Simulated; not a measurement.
# As2Zn2K2, PBE: a self-consistent calculation at fixed positions

Program: an electronic-structure code (development build), plane waves with its own PAW datasets. The cell is a known structure type with other elements put in, at an estimated volume. It was generated, and needn't be a real material.

## Input

Lengths are in Å, energies in eV and positions fractional. Keys for the starting density, mixing and convergence are left out.

```yaml
crystal:
  lattice:
    - [2.154137, 3.731075, 0.0]
    - [-2.154137, 3.731075, 0.0]
    - [0.0, 0.0, 9.538249]
  atoms:
    - { symbol: As, position: [0.3333, 0.3334, 0.25] }
    - { symbol: As, position: [0.6666, 0.6667, 0.75] }
    - { symbol: Zn, position: [0.3333, 0.3334, 0.75] }
    - { symbol: Zn, position: [0.6666, 0.6667, 0.25] }
    - { symbol: K, position: [0.0, 0.0, 0.0] }
    - { symbol: K, position: [0.0, 0.0, 0.5] }
kpoints:
  mp_grid: { grid: [5, 5, 2], shift: [0.0, 0.0, 0.5] }
magnetization:
  spin_polarized: false
scf:
  occupations: { method: fermi_dirac }
  lower_state_search: "off"
hamiltonian:
  pseudopotentials: { kind: paw }
  xc: pbe
basis:
  ecutwfc: 420
```

## Result

- Free energy: -19428.5776 eV per cell, -3238.0963 eV per atom (its zero depends on the PAW datasets)
- Energy extrapolated to zero smearing: -19428.5743 eV per cell
- Valence electrons: 72
- k-points at the start of the run: 9
- Spin: not polarised

Electrons near each atom are the smooth valence density's integral over a sphere (radii in Å: As 1.40, Zn 1.40, K 1.40). The spheres may overlap, only waves up to 11 Å⁻¹ are summed, and the values aren't ionic charges.

| Atom | Electrons |
|---|---|
| As 1 | 14.15 |
| As 2 | 14.15 |
| Zn 3 | 11.28 |
| Zn 4 | 11.28 |
| K 5 | 7.83 |
| K 6 | 7.83 |

Long-wave Fourier components of the smooth valence density, as its integral over the cell times exp(-iG·r), in electrons:

| h k l | d, Å | Re | Im |
|---|---|---|---|
| 0 0 2 | 4.769 | -32.1 | 0.00 |
| 1 1 0 | 3.731 | -8.89 | 0.00 |
| 0 1 0 | 3.731 | -8.90 | 0.01 |
| 1 0 0 | 3.731 | -8.90 | -0.01 |
| 1 1 1 | 3.475 | 3.54 | 0.00 |
| 1 1 -1 | 3.475 | -3.54 | 0.00 |
| 0 1 1 | 3.475 | -3.53 | 0.00 |
| 0 1 -1 | 3.475 | 3.53 | 0.00 |
| 1 0 1 | 3.475 | -3.53 | 0.00 |
| 1 0 -1 | 3.475 | 3.53 | 0.00 |
| 1 1 2 | 2.939 | 28.2 | 0.00 |
| 1 1 -2 | 2.939 | 28.2 | 0.00 |
| 0 1 2 | 2.939 | 28.2 | -0.01 |
| 0 1 -2 | 2.939 | 28.2 | -0.01 |

This state isn't known to be the ground state.
